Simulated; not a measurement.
# HSnGaCa, HSE06: a self-consistent calculation at fixed positions

Program: an electronic-structure code (development build), plane waves with its own PAW datasets. The cell is strained, with displaced atoms. It was generated, and needn't be a real material.

## Input

Lengths are in Å, energies in eV and positions fractional. Keys for the starting density, mixing and convergence are left out.

```yaml
crystal:
  lattice:
    - [2.130819, 3.700576, 0.00232]
    - [-2.13981, 3.705768, -0.000786]
    - [0.003519, 0.001003, 4.841277]
  atoms:
    - { symbol: H, position: [0.663408, 0.661673, 0.942778] }
    - { symbol: Sn, position: [0.325635, 0.329633, 0.464545] }
    - { symbol: Ga, position: [0.698669, 0.634909, 0.644921] }
    - { symbol: Ca, position: [0.990004, 0.991905, 0.020513] }
kpoints:
  mp_grid: { grid: [3, 3, 2], shift: [0, 0, 0] }
magnetization:
  spin_polarized: false
scf:
  occupations: { method: cold, width: 0.0278 }
hamiltonian:
  pseudopotentials: { kind: paw }
  xc: hse06
basis:
  ecutwfc: 420
```

## Result

The hybrid ran on the mesh above. Its free energy and density were then corrected to a 5×5×4 mesh, by adding the change that a PBE run showed between the two meshes.

- Free energy: -11646.5402 eV per cell, -2911.6350 eV per atom (its zero depends on the PAW datasets)
- Valence electrons: 38
- k-points at the start of the run: 10
- Spin: not polarised

Electrons near each atom are the smooth valence density's integral over a sphere (radii in Å: H 0.66, Sn 1.40, Ga 1.40, Ca 1.40). The spheres may overlap, only waves up to 11 Å⁻¹ are summed, and the values aren't ionic charges.

| Atom | Electrons |
|---|---|
| H 1 | 0.76 |
| Sn 2 | 12.47 |
| Ga 3 | 12.54 |
| Ca 4 | 8.39 |

Long-wave Fourier components of the smooth valence density, as its integral over the cell times exp(-iG·r), in electrons:

| h k l | d, Å | Re | Im |
|---|---|---|---|
| 0 0 1 | 4.841 | -9.34 | 5.62 |
| 0 1 0 | 3.704 | -5.28 | 0.08 |
| 1 1 0 | 3.703 | -4.43 | -0.68 |
| 1 0 0 | 3.696 | -1.60 | 2.06 |
| 0 1 -1 | 2.943 | 19.5 | 8.20 |
| 1 1 1 | 2.942 | 20.2 | -5.01 |
| 1 1 -1 | 2.941 | 4.28 | 1.69 |
| 0 1 1 | 2.940 | 5.37 | -1.11 |
| 1 0 1 | 2.940 | 1.87 | 0.38 |
| 1 0 -1 | 2.936 | 18.9 | 4.83 |
| 0 0 2 | 2.421 | 8.79 | -5.71 |
| 1 2 0 | 2.140 | 17.2 | 2.65 |
| 1 -1 0 | 2.135 | 16.8 | -2.65 |
| 2 1 0 | 2.135 | 17.1 | -0.06 |

This state isn't known to be the ground state.
